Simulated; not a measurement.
# O8Ta2In2, PBE: a self-consistent calculation at fixed positions

Program: an electronic-structure code (development build), plane waves with its own PAW datasets. The cell matches entry 4329321 of the Crystallography Open Database, at 1.014 times its volume per atom.

## Input

Lengths are in Å, energies in eV and positions fractional. Keys for the starting density, mixing and convergence are left out.

```yaml
crystal:
  lattice:
    - [4.852111, 0.0, 0.0]
    - [0.0, 5.801268, 0.0]
    - [-0.12884, 0.0, 5.178884]
  atoms:
    - { symbol: O, position: [0.23977, 0.11908, 0.59863] }
    - { symbol: O, position: [0.76023, 0.11908, 0.90137] }
    - { symbol: O, position: [0.76023, 0.88092, 0.40137] }
    - { symbol: O, position: [0.23977, 0.88092, 0.09863] }
    - { symbol: O, position: [0.28482, 0.39701, 0.06319] }
    - { symbol: O, position: [0.71518, 0.39701, 0.43681] }
    - { symbol: O, position: [0.71518, 0.60299, 0.93681] }
    - { symbol: O, position: [0.28482, 0.60299, 0.56319] }
    - { symbol: Ta, position: [0.5, 0.67397, 0.25] }
    - { symbol: Ta, position: [0.5, 0.32603, 0.75] }
    - { symbol: In, position: [0.0, 0.17845, 0.25] }
    - { symbol: In, position: [0.0, 0.82155, 0.75] }
kpoints:
  mp_grid: { grid: [4, 3, 4], shift: [0.5, 0.5, 0.5] }
magnetization:
  spin_polarized: false
scf:
  occupations: { method: fermi_dirac }
  lower_state_search: "off"
hamiltonian:
  pseudopotentials: { kind: paw }
  xc: pbe
basis:
  ecutwfc: 420
```

## Result

- Free energy: -35607.9304 eV per cell, -2967.3275 eV per atom (its zero depends on the PAW datasets)
- Energy extrapolated to zero smearing: -35607.9304 eV per cell
- Valence electrons: 100
- k-points at the start of the run: 16
- Spin: not polarised

Electrons near each atom are the smooth valence density's integral over a sphere (radii in Å: O 0.95, Ta 1.40, In 1.40). The spheres may overlap, only waves up to 11 Å⁻¹ are summed, and the values aren't ionic charges.

| Atom | Electrons |
|---|---|
| O 1 | 5.77 |
| O 2 | 5.77 |
| O 3 | 5.77 |
| O 4 | 5.77 |
| O 5 | 5.78 |
| O 6 | 5.78 |
| O 7 | 5.78 |
| O 8 | 5.78 |
| Ta 9 | 11.88 |
| Ta 10 | 11.88 |
| In 11 | 11.59 |
| In 12 | 11.59 |

Long-wave Fourier components of the smooth valence density, as its integral over the cell times exp(-iG·r), in electrons:

| h k l | d, Å | Re | Im |
|---|---|---|---|
| 0 1 0 | 5.801 | -1.56 | 0.00 |
| 1 0 0 | 4.851 | -2.09 | 0.00 |
| 0 1 1 | 3.863 | 1.62 | 0.00 |
| 0 1 -1 | 3.863 | -1.62 | 0.00 |
| 1 1 0 | 3.721 | 19.2 | 0.00 |
| 1 -1 0 | 3.721 | 19.2 | 0.00 |
| 1 1 -1 | 3.050 | 24.0 | 0.00 |
| 1 -1 -1 | 3.050 | -24.0 | 0.00 |
| 1 1 1 | 2.995 | -23.2 | 0.00 |
| 1 -1 1 | 2.995 | 23.2 | 0.00 |
| 0 2 0 | 2.901 | -10.1 | 0.00 |
| 0 0 2 | 2.589 | -7.21 | 0.00 |
| 0 2 1 | 2.531 | -3.51 | 0.00 |
| 0 2 -1 | 2.531 | 3.51 | 0.00 |

This state isn't known to be the ground state.
